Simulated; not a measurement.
# S3Cs2Fe2Br, a composed functional: a self-consistent calculation at fixed positions

Program: an electronic-structure code (development build), plane waves with its own PAW datasets. The cell is a crystal's, with a point defect. It was generated, and needn't be a real material.

## Input

Lengths are in Å, energies in eV and positions fractional. Keys for the starting density, mixing and convergence are left out.

```yaml
crystal:
  lattice:
    - [0.006372, -0.04684, 5.254259]
    - [7.14016, -0.051686, 0.008383]
    - [3.523689, 5.875691, -2.674445]
  atoms:
    - { symbol: S, position: [0.977525, 0.231436, 0.990338] }
    - { symbol: S, position: [0.030592, 0.764625, 0.992392] }
    - { symbol: Cs, position: [0.32831, 0.64989, 0.668437] }
    - { symbol: Cs, position: [0.649934, 0.34637, 0.336526] }
    - { symbol: Fe, position: [0.22085, 0.990372, 0.991141] }
    - { symbol: Fe, position: [0.728866, 0.014908, 0.975882] }
    - { symbol: S, position: [0.643624, 0.855203, 0.317282] }
    - { symbol: Br, position: [0.349877, 0.159323, 0.677556] }
kpoints:
  mp_grid: { grid: [4, 3, 3], shift: [0.0, 0.0, 0.0] }
magnetization:
  spin_polarized: false
scf:
  occupations: { method: methfessel_paxton, width: 0.0601 }
  lower_state_search: "off"
hamiltonian:
  pseudopotentials: { kind: paw }
  xc:
    exchange: { pbe: { weight: 1.0, kappa: 0.928, mu: 0.2452 } }
    correlation: lda
basis:
  ecutwfc: 420
```

## Result

- Free energy: -26178.5651 eV per cell, -3272.3206 eV per atom (its zero depends on the PAW datasets)
- Energy extrapolated to zero smearing: -26178.5636 eV per cell
- Valence electrons: 75
- k-points at the start of the run: 19
- Spin: not polarised

Electrons near each atom are the smooth valence density's integral over a sphere (radii in Å: S 1.32, Cs 1.40, Fe 1.40, Br 1.40). The spheres may overlap, only waves up to 11 Å⁻¹ are summed, and the values aren't ionic charges.

| Atom | Electrons |
|---|---|
| S 1 | 5.60 |
| S 2 | 5.75 |
| Cs 3 | 6.72 |
| Cs 4 | 6.73 |
| Fe 5 | 16.50 |
| Fe 6 | 16.32 |
| S 7 | 5.31 |
| Br 8 | 6.45 |

Long-wave Fourier components of the smooth valence density, as its integral over the cell times exp(-iG·r), in electrons:

| h k l | d, Å | Re | Im |
|---|---|---|---|
| 0 1 0 | 6.142 | 28.6 | -1.31 |
| 0 1 1 | 6.063 | 29.9 | 2.95 |
| 0 0 1 | 5.877 | 27.6 | 4.05 |
| 1 0 -1 | 4.828 | 1.22 | -0.67 |
| 1 0 0 | 4.765 | -2.13 | -0.92 |
| 1 1 0 | 4.236 | 6.22 | 1.37 |
| 1 -1 -1 | 4.227 | 0.76 | 0.39 |
| 0 2 1 | 3.570 | 33.0 | 0.79 |
| 1 1 -1 | 3.474 | 5.17 | -0.20 |
| 0 1 -1 | 3.456 | 25.7 | -2.36 |
| 1 -1 -2 | 3.441 | -0.21 | -0.04 |
| 1 -1 0 | 3.423 | -2.48 | -0.49 |
| 0 1 2 | 3.414 | 25.5 | 4.70 |
| 1 1 1 | 3.400 | 1.63 | -0.12 |

This state isn't known to be the ground state.
